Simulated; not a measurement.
# ScO6Ba2Be, r2SCAN: a self-consistent calculation at fixed positions

Program: an electronic-structure code (development build), plane waves with its own PAW datasets. The cell is a known structure type with other elements put in, at an estimated volume. It was generated, and needn't be a real material.

## Input

Lengths are in Å, energies in eV and positions fractional. Keys for the starting density, mixing and convergence are left out.

```yaml
crystal:
  lattice:
    - [0.0, 4.064873, 4.064873]
    - [4.064873, 0.0, 4.064873]
    - [4.064873, 4.064873, 0.0]
  atoms:
    - { symbol: Sc, position: [0.5, 0.5, 0.5] }
    - { symbol: O, position: [0.75, 0.25, 0.25] }
    - { symbol: O, position: [0.25, 0.75, 0.25] }
    - { symbol: O, position: [0.25, 0.75, 0.75] }
    - { symbol: O, position: [0.75, 0.25, 0.75] }
    - { symbol: O, position: [0.25, 0.25, 0.75] }
    - { symbol: O, position: [0.75, 0.75, 0.25] }
    - { symbol: Ba, position: [0.25, 0.25, 0.25] }
    - { symbol: Ba, position: [0.75, 0.75, 0.75] }
    - { symbol: Be, position: [0.0, 0.0, 0.0] }
kpoints:
  mp_grid: { grid: [4, 4, 4], shift: [0.0, 0.0, 0.0] }
magnetization:
  spin_polarized: false
scf:
  occupations: { method: gaussian, width: 0.0249 }
  lower_state_search: "off"
hamiltonian:
  pseudopotentials: { kind: paw }
  xc: r2scan
total_charge: -2
basis:
  ecutwfc: 500
```

## Result

- Free energy: -17566.1661 eV per cell, -1756.6166 eV per atom (its zero depends on the PAW datasets)
- Energy extrapolated to zero smearing: -17566.1649 eV per cell
- Valence electrons: 71
- k-points at the start of the run: 8
- Spin: not polarised

Electrons near each atom are the smooth valence density's integral over a sphere (radii in Å: Sc 1.40, O 0.95, Ba 1.40, Be 1.31). The spheres may overlap, only waves up to 11 Å⁻¹ are summed, and the values aren't ionic charges.

| Atom | Electrons |
|---|---|
| Sc 1 | 10.65 |
| O 2 | 5.71 |
| O 3 | 5.71 |
| O 4 | 5.71 |
| O 5 | 5.71 |
| O 6 | 5.71 |
| O 7 | 5.71 |
| Ba 8 | 7.48 |
| Ba 9 | 7.48 |
| Be 10 | 1.90 |

Long-wave Fourier components of the smooth valence density, as its integral over the cell times exp(-iG·r), in electrons:

| h k l | d, Å | Re | Im |
|---|---|---|---|
| 0 0 1 | 4.694 | -7.36 | 0.00 |
| 0 1 0 | 4.694 | -7.36 | 0.00 |
| 1 0 0 | 4.694 | -7.36 | 0.00 |
| 1 1 1 | 4.694 | -7.36 | 0.00 |
| 0 1 1 | 4.065 | 8.56 | 0.00 |
| 1 0 1 | 4.065 | 8.56 | 0.00 |
| 1 1 0 | 4.065 | 8.56 | 0.00 |
| 0 1 -1 | 2.874 | 3.87 | 0.00 |
| 1 0 -1 | 2.874 | 3.87 | 0.00 |
| 1 1 2 | 2.874 | 3.87 | 0.00 |
| 1 2 1 | 2.874 | 3.87 | 0.00 |
| 1 -1 0 | 2.874 | 3.87 | 0.00 |
| 2 1 1 | 2.874 | 3.87 | 0.00 |
| 0 1 2 | 2.451 | -5.08 | 0.00 |

This state isn't known to be the ground state.
